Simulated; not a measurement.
# Ti2O4, PBE: a self-consistent calculation at fixed positions

Program: an electronic-structure code (development build), plane waves with its own PAW datasets. The cell is strained, with displaced atoms. It was generated, and needn't be a real material.

## Input

Lengths are in Å, energies in eV and positions fractional. Keys for the starting density, mixing and convergence are left out.

```yaml
crystal:
  lattice:
    - [-1.94966773, 1.84599762, 4.75929105]
    - [1.86854266, -1.88383618, 4.74208569]
    - [1.97262479, 1.90679324, -4.77433099]
  atoms:
    - { symbol: Ti, position: [0.03589976, 0.99843047, 0.02018637] }
    - { symbol: Ti, position: [0.75675021, 0.26748051, 0.52743942] }
    - { symbol: O, position: [0.17633051, 0.15549523, 0.98240715] }
    - { symbol: O, position: [0.89890099, 0.42959645, 0.47478603] }
    - { symbol: O, position: [0.56773124, 0.07145703, 0.47748191] }
    - { symbol: O, position: [0.7969155, 0.80945533, 0.96749233] }
kpoints:
  mp_grid: { grid: [5, 5, 7], shift: [0.5, 0.0, 0.5] }
magnetization:
  spin_polarized: true
  magnetic_field: -12.2
scf:
  occupations: { method: fermi_dirac }
hamiltonian:
  pseudopotentials: { kind: paw }
  xc: pbe
basis:
  ecutwfc: 420
```

## Result

- Free energy: -7271.5081 eV per cell, -1211.9180 eV per atom (its zero depends on the PAW datasets)
- Energy extrapolated to zero smearing: -7271.5080 eV per cell
- Valence electrons: 48
- k-points at the start of the run: 88
- Spin: collinear, with every site's spin moment under 0.01 μB

Electrons near each atom are the smooth valence density's integral over a sphere (radii in Å: Ti 1.40, O 0.95). The spheres may overlap, only waves up to 11 Å⁻¹ are summed, and the values aren't ionic charges.

| Atom | Electrons |
|---|---|
| Ti 1 | 13.14 |
| Ti 2 | 13.43 |
| O 3 | 6.02 |
| O 4 | 5.85 |
| O 5 | 6.05 |
| O 6 | 5.83 |

Long-wave Fourier components of the smooth valence density, as its integral over the cell times exp(-iG·r), in electrons:

| h k l | d, Å | Re | Im |
|---|---|---|---|
| 1 1 -1 | 4.750 | -0.57 | -1.51 |
| 1 0 -1 | 3.582 | 13.0 | -14.1 |
| 0 1 0 | 3.540 | 11.7 | -11.6 |
| 0 1 -1 | 3.499 | 13.1 | 13.0 |
| 1 0 0 | 3.481 | 11.2 | 11.5 |
| 0 0 1 | 2.700 | 0.02 | 0.37 |
| 1 -1 0 | 2.668 | -0.14 | -3.13 |
| 2 1 -2 | 2.464 | -3.30 | -2.64 |
| 1 2 -2 | 2.429 | 0.34 | 1.85 |
| 1 2 -1 | 2.423 | -1.42 | -3.27 |
| 2 1 -1 | 2.411 | -2.22 | -1.03 |
| 2 2 -2 | 2.375 | 6.98 | -0.68 |
| 1 1 -2 | 2.365 | 3.16 | 2.75 |
| 2 0 -1 | 2.332 | 2.49 | -1.62 |

This state isn't known to be the ground state.
